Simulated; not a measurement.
# In2S2Ni3, r2SCAN: a self-consistent calculation at fixed positions

Program: an electronic-structure code (development build), plane waves with its own PAW datasets. The cell is a known structure type with other elements put in, at an estimated volume. It was generated, and needn't be a real material.

## Input

Lengths are in Å, energies in eV and positions fractional. Keys for the starting density, mixing and convergence are left out.

```yaml
crystal:
  lattice:
    - [5.46297793, 0.0, 0.0]
    - [2.6751508, 4.76316238, 0.0]
    - [2.6751508, 1.56573364, 4.49846464]
  atoms:
    - { symbol: In, position: [0.5, 0.5, 0.5] }
    - { symbol: S, position: [0.215, 0.215, 0.215] }
    - { symbol: S, position: [0.785, 0.785, 0.785] }
    - { symbol: In, position: [0.0, 0.0, 0.0] }
    - { symbol: Ni, position: [0.0, 0.5, 0.5] }
    - { symbol: Ni, position: [0.5, 0.0, 0.5] }
    - { symbol: Ni, position: [0.5, 0.5, 0.0] }
kpoints:
  mp_grid: { grid: [4, 4, 4], shift: [0.0, 0.0, 0.0] }
magnetization:
  spin_polarized: true
scf:
  occupations: { method: fermi_dirac }
hamiltonian:
  pseudopotentials: { kind: paw }
  xc: r2scan
basis:
  ecutwfc: 500
```

## Result

- Free energy: -30574.2989 eV per cell, -4367.7570 eV per atom (its zero depends on the PAW datasets)
- Energy extrapolated to zero smearing: -30574.2486 eV per cell
- Valence electrons: 92
- k-points at the start of the run: 13
- Spin: collinear, with every site's spin moment under 0.01 μB

Electrons near each atom are the smooth valence density's integral over a sphere (radii in Å: In 1.40, S 1.32, Ni 1.38). The spheres may overlap, only waves up to 11 Å⁻¹ are summed, and the values aren't ionic charges.

| Atom | Electrons |
|---|---|
| In 1 | 11.41 |
| S 2 | 5.44 |
| S 3 | 5.44 |
| In 4 | 11.42 |
| Ni 5 | 17.85 |
| Ni 6 | 17.85 |
| Ni 7 | 17.85 |

Long-wave Fourier components of the smooth valence density, as its integral over the cell times exp(-iG·r), in electrons:

| h k l | d, Å | Re | Im |
|---|---|---|---|
| 0 0 1 | 4.498 | -13.9 | 0.00 |
| 0 1 0 | 4.498 | -13.9 | 0.00 |
| 1 0 0 | 4.498 | -13.9 | 0.00 |
| 1 1 1 | 4.437 | 42.1 | 0.00 |
| 0 1 1 | 3.882 | -3.48 | 0.00 |
| 1 0 1 | 3.882 | -3.48 | 0.00 |
| 1 1 0 | 3.882 | -3.48 | 0.00 |
| 0 1 -1 | 2.760 | 5.28 | 0.00 |
| 1 0 -1 | 2.760 | 5.28 | 0.00 |
| 1 -1 0 | 2.760 | 5.28 | 0.00 |
| 1 1 2 | 2.731 | 3.53 | 0.00 |
| 1 2 1 | 2.731 | 3.53 | 0.00 |
| 2 1 1 | 2.731 | 3.53 | 0.00 |
| 1 1 -1 | 2.352 | 36.1 | 0.00 |

This state isn't known to be the ground state.
